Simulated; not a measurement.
# F4Mn, PBE0: a self-consistent calculation at fixed positions

Program: an electronic-structure code (development build), plane waves with its own PAW datasets. The cell is a crystal's, with a point defect. It was generated, and needn't be a real material.

## Input

Lengths are in Å, energies in eV and positions fractional. Keys for the starting density, mixing and convergence are left out.

```yaml
crystal:
  lattice:
    - [4.829375, 0.026565, -0.012442]
    - [0.026565, 4.818202, 0.013629]
    - [-0.008475, 0.009284, 3.249808]
  atoms:
    - { symbol: F, position: [0.310727, 0.309416, 0.985733], spin: 0.0 }
    - { symbol: F, position: [0.187044, 0.808351, 0.497775], spin: 0.0 }
    - { symbol: F, position: [0.700208, 0.694865, 0.995128], spin: 0.0 }
    - { symbol: F, position: [0.804941, 0.198473, 0.505732], spin: 0.0 }
    - { symbol: Mn, position: [0.505866, 0.497877, 0.507299], spin: 4.5 }
kpoints:
  mp_grid: { grid: [4, 4, 6], shift: [0, 0, 0] }
magnetization:
  spin_polarized: true
scf:
  occupations: { method: fermi_dirac }
hamiltonian:
  pseudopotentials: { kind: paw }
  xc: pbe0
basis:
  ecutwfc: 420
```

## Result

- Free energy: -7127.6287 eV per cell, -1425.5257 eV per atom (its zero depends on the PAW datasets)
- Energy extrapolated to zero smearing: -7127.6283 eV per cell
- Valence electrons: 43
- k-points at the start of the run: 52
- Spin: collinear
- Total spin moment of the cell: about 3.0 μB

Electrons near each atom are the smooth valence density's integral over a sphere (radii in Å: F 0.96, Mn 1.40). The spheres may overlap, only waves up to 11 Å⁻¹ are summed, and the values aren't ionic charges. The spin moments are the program's own, from other spheres that don't overlap.

| Atom | Electrons | Spin moment, μB |
|---|---|---|
| F 1 | 6.61 | -0.15 |
| F 2 | 6.51 | -0.36 |
| F 3 | 6.60 | -0.17 |
| F 4 | 6.59 | -0.07 |
| Mn 5 | 13.87 | 3.35 |

Long-wave Fourier components of the smooth valence density, as the integral over the cell of the density times exp(-iG·r), in electrons:

| h k l | d, Å | Re | Im |
|---|---|---|---|
| 1 0 0 | 4.829 | -11.9 | 0.78 |
| 0 1 0 | 4.818 | -12.3 | -0.26 |
| 1 1 0 | 3.430 | 13.6 | 0.21 |
| 1 -1 0 | 3.392 | 13.2 | -1.16 |
| 0 0 1 | 3.250 | -10.4 | 1.31 |
| 1 0 -1 | 2.703 | 2.25 | 0.27 |
| 0 1 1 | 2.701 | 2.92 | -0.31 |
| 1 0 1 | 2.690 | 2.29 | -0.97 |
| 0 1 -1 | 2.687 | 1.86 | 0.94 |
| 2 0 0 | 2.415 | -5.44 | -0.49 |
| 0 2 0 | 2.409 | -5.56 | 0.72 |
| 1 1 1 | 2.359 | -25.0 | 0.57 |
| 1 1 -1 | 2.358 | -24.6 | 0.42 |
| 1 -1 -1 | 2.356 | 7.84 | -0.34 |

This state isn't known to be the ground state.
